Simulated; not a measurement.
# N4Be4Ca2, r2SCAN0: a self-consistent calculation at fixed positions

Program: an electronic-structure code (development build), plane waves with its own PAW datasets. The cell is strained, with displaced atoms. It was generated, and needn't be a real material.

## Input

Lengths are in Å, energies in eV and positions fractional. Keys for the starting density, mixing and convergence are left out.

```yaml
crystal:
  lattice:
    - [-2.7389, 2.853395, 3.478013]
    - [2.804612, -2.779365, 3.471288]
    - [2.744846, 2.78531, -3.418167]
  atoms:
    - { symbol: "N", position: [0.324994, 0.834816, 0.161751] }
    - { symbol: "N", position: [0.851366, 0.683267, 0.522653] }
    - { symbol: "N", position: [0.649814, 0.17786, 0.861646] }
    - { symbol: "N", position: [0.200017, 0.333019, 0.521347] }
    - { symbol: Be, position: [0.896811, 0.405402, 0.285745] }
    - { symbol: Be, position: [0.389189, 0.112756, 0.481007] }
    - { symbol: Be, position: [0.115309, 0.590531, 0.727663] }
    - { symbol: Be, position: [0.613891, 0.875376, 0.490782] }
    - { symbol: Ca, position: [0.24376, 0.256649, 0.988565] }
    - { symbol: Ca, position: [0.75026, 0.759947, 0.988717] }
kpoints:
  mp_grid: { grid: [2, 3, 3], shift: [0, 0, 0] }
magnetization:
  spin_polarized: false
scf:
  occupations: { method: fermi_dirac }
hamiltonian:
  pseudopotentials: { kind: paw }
  xc: r2scan0
basis:
  ecutwfc: 500
```

## Result

The hybrid ran on the mesh above. Its free energy and density were then corrected to a 4×4×5 mesh, by adding the change that an r2SCAN run showed between the two meshes.

- Free energy: -5565.6959 eV per cell, -556.5696 eV per atom (its zero depends on the PAW datasets)
- Valence electrons: 48
- k-points at the start of the run: 10
- Spin: not polarised

Electrons near each atom are the smooth valence density's integral over a sphere (radii in Å: N 1.02, Be 1.31, Ca 1.40). The spheres may overlap, only waves up to 11 Å⁻¹ are summed, and the values aren't ionic charges.

| Atom | Electrons |
|---|---|
| N 1 | 5.14 |
| N 2 | 5.12 |
| N 3 | 5.01 |
| N 4 | 5.12 |
| Be 5 | 3.74 |
| Be 6 | 4.22 |
| Be 7 | 3.99 |
| Be 8 | 3.42 |
| Ca 9 | 8.48 |
| Ca 10 | 8.46 |

Long-wave Fourier components of the smooth valence density, as the integral over the cell of the density times exp(-iG·r), in electrons:

| h k l | d, Å | Re | Im |
|---|---|---|---|
| 1 0 0 | 4.424 | -0.31 | -1.10 |
| 0 1 0 | 4.376 | 0.14 | 0.07 |
| 0 1 -1 | 4.333 | 0.30 | 0.34 |
| 1 0 -1 | 4.296 | -0.39 | 0.48 |
| 0 0 1 | 3.958 | 8.07 | 1.65 |
| 1 -1 0 | 3.951 | 8.11 | -0.52 |
| 1 1 -1 | 3.474 | 6.51 | 1.56 |
| 1 -1 1 | 2.819 | 3.21 | 2.39 |
| 1 -1 -1 | 2.774 | 2.85 | -0.95 |
| 1 1 0 | 2.648 | -14.1 | 1.74 |
| 2 0 -1 | 2.611 | -13.2 | -1.70 |
| 0 2 -1 | 2.607 | -13.1 | 1.87 |
| 1 1 -2 | 2.575 | -12.6 | 2.18 |
| 1 0 1 | 2.386 | -7.32 | 0.84 |

This state isn't known to be the ground state.
